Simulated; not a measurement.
# Au4In6Rb, r2SCAN with spin-orbit coupling: a self-consistent calculation at fixed positions

Program: an electronic-structure code (development build), plane waves with its own PAW datasets. The cell matches entry 4339090 of the Crystallography Open Database, at 0.998 times its volume per atom.

## Input

Lengths are in Å, energies in eV and positions fractional. Keys for the starting density, mixing and convergence are left out.

```yaml
crystal:
  lattice:
    - [8.074434, 0.0, 0.0]
    - [-4.037217, 6.992669, 0.0]
    - [0.0, 0.0, 4.483276]
  atoms:
    - { symbol: Au, position: [0.3333, 0.6667, 0.0] }
    - { symbol: Au, position: [0.79309, 0.20691, 0.5] }
    - { symbol: Au, position: [0.41382, 0.20691, 0.5] }
    - { symbol: Au, position: [0.79309, 0.58618, 0.5] }
    - { symbol: In, position: [0.1965, 0.8035, 0.5] }
    - { symbol: In, position: [0.607, 0.8035, 0.5] }
    - { symbol: In, position: [0.1965, 0.393, 0.5] }
    - { symbol: In, position: [0.53468, 0.46532, 0.0] }
    - { symbol: In, position: [0.93064, 0.46532, 0.0] }
    - { symbol: In, position: [0.53468, 0.06936, 0.0] }
    - { symbol: Rb, position: [0.0, 0.0, 0.0] }
kpoints:
  mp_grid: { grid: [3, 3, 4], shift: [0.0, 0.0, 0.0] }
magnetization:
  noncollinear: true
  spin_orbit: true
scf:
  occupations: { method: fermi_dirac }
hamiltonian:
  pseudopotentials: { kind: paw_fr }
  xc: r2scan
basis:
  ecutwfc: 500
```

## Result

- Free energy: -89444.9693 eV per cell, -8131.3608 eV per atom (its zero depends on the PAW datasets)
- Energy extrapolated to zero smearing: -89444.9158 eV per cell
- Valence electrons: 163
- k-points at the start of the run: 12
- Spin: spinor wavefunctions, with every site's spin moment under 0.01 μB

Electrons near each atom are the smooth valence density's integral over a sphere (radii in Å: Au 1.40, In 1.40, Rb 1.40). The spheres may overlap, only waves up to 11 Å⁻¹ are summed, and the values aren't ionic charges.

| Atom | Electrons |
|---|---|
| Au 1 | 17.96 |
| Au 2 | 17.90 |
| Au 3 | 17.90 |
| Au 4 | 17.90 |
| In 5 | 11.44 |
| In 6 | 11.44 |
| In 7 | 11.44 |
| In 8 | 11.46 |
| In 9 | 11.46 |
| In 10 | 11.46 |
| Rb 11 | 7.50 |

Long-wave Fourier components of the smooth valence density, as its integral over the cell times exp(-iG·r), in electrons:

| h k l | d, Å | Re | Im |
|---|---|---|---|
| 1 0 0 | 6.993 | -20.1 | 4.71 |
| 0 1 0 | 6.993 | -20.1 | -4.71 |
| 1 -1 0 | 6.993 | -20.1 | -4.71 |
| 0 0 1 | 4.483 | -24.3 | 0.00 |
| 1 1 0 | 4.037 | 1.50 | 0.00 |
| 2 -1 0 | 4.037 | 1.50 | 0.01 |
| 1 -2 0 | 4.037 | 1.50 | 0.01 |
| 0 1 1 | 3.774 | -5.52 | 12.6 |
| 0 1 -1 | 3.774 | -5.52 | 12.6 |
| 1 0 1 | 3.774 | -5.52 | -12.6 |
| 1 0 -1 | 3.774 | -5.52 | -12.6 |
| 1 -1 1 | 3.774 | -5.53 | 12.6 |
| 1 -1 -1 | 3.774 | -5.53 | 12.6 |
| 2 0 0 | 3.496 | -8.67 | 17.3 |

This state isn't known to be the ground state.
